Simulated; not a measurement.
# As6Sn2, a composed functional: a self-consistent calculation at fixed positions

Program: an electronic-structure code (development build), plane waves with its own PAW datasets. The cell is a known structure type with other elements put in, at an estimated volume, with no exact symmetry. It was generated, and needn't be a real material.

## Input

Lengths are in Å, energies in eV and positions fractional. Keys for the starting density, mixing and convergence are left out.

```yaml
crystal:
  lattice:
    - [3.86215162, 2.08512411, 3.62093437]
    - [-4.07290609, 2.22553141, 3.75747423]
    - [0.01621929, -4.22419454, 3.63664957]
  atoms:
    - { symbol: As, position: [0.772682, 0.255594, 0.76941] }
    - { symbol: As, position: [0.775153, 0.784983, 0.20724] }
    - { symbol: As, position: [0.223173, 0.807302, 0.78318] }
    - { symbol: As, position: [0.247019, 0.758601, 0.176891] }
    - { symbol: As, position: [0.717329, 0.211926, 0.180184] }
    - { symbol: As, position: [0.200837, 0.210708, 0.785935] }
    - { symbol: Sn, position: [0.282179, 0.230686, 0.26865] }
    - { symbol: Sn, position: [0.813989, 0.71163, 0.698345] }
kpoints:
  mp_grid: { grid: [3, 3, 4], shift: [0.0, 0.5, 0.0] }
magnetization:
  spin_polarized: false
scf:
  occupations: { method: fermi_dirac }
  lower_state_search: "off"
hamiltonian:
  pseudopotentials: { kind: paw }
  xc:
    exchange: { pbe: { weight: 1.0, kappa: 1.023, mu: 0.1082 } }
    correlation: pbe
basis:
  ecutwfc: 420
```

## Result

- Free energy: -40648.7451 eV per cell, -5081.0931 eV per atom (its zero depends on the PAW datasets)
- Energy extrapolated to zero smearing: -40648.7063 eV per cell
- Valence electrons: 118
- k-points at the start of the run: 19
- Spin: not polarised

Electrons near each atom are the smooth valence density's integral over a sphere (radii in Å: As 1.40, Sn 1.40). The spheres may overlap, only waves up to 11 Å⁻¹ are summed, and the values aren't ionic charges.

| Atom | Electrons |
|---|---|
| As 1 | 14.16 |
| As 2 | 13.92 |
| As 3 | 14.33 |
| As 4 | 14.10 |
| As 5 | 14.26 |
| As 6 | 14.07 |
| Sn 7 | 12.27 |
| Sn 8 | 12.24 |

Long-wave Fourier components of the smooth valence density, as its integral over the cell times exp(-iG·r), in electrons:

| h k l | d, Å | Re | Im |
|---|---|---|---|
| 0 1 0 | 5.914 | 12.8 | -0.66 |
| 1 0 0 | 5.625 | 9.87 | -0.47 |
| 0 0 1 | 5.481 | 16.9 | 1.81 |
| 0 1 1 | 4.278 | 8.31 | -2.93 |
| 1 0 1 | 4.212 | 3.24 | 10.6 |
| 1 1 0 | 4.198 | 4.67 | 0.87 |
| 1 -1 0 | 3.964 | -4.36 | -12.7 |
| 0 1 -1 | 3.804 | 0.00 | 2.24 |
| 1 0 -1 | 3.691 | -3.35 | -14.7 |
| 1 1 1 | 3.670 | 29.3 | 4.23 |
| 1 -1 1 | 3.234 | -4.44 | -0.73 |
| 1 -1 -1 | 3.191 | -16.0 | 2.82 |
| 1 1 -1 | 3.075 | -4.77 | -3.01 |
| 0 2 0 | 2.957 | -68.6 | -2.37 |

This state isn't known to be the ground state.
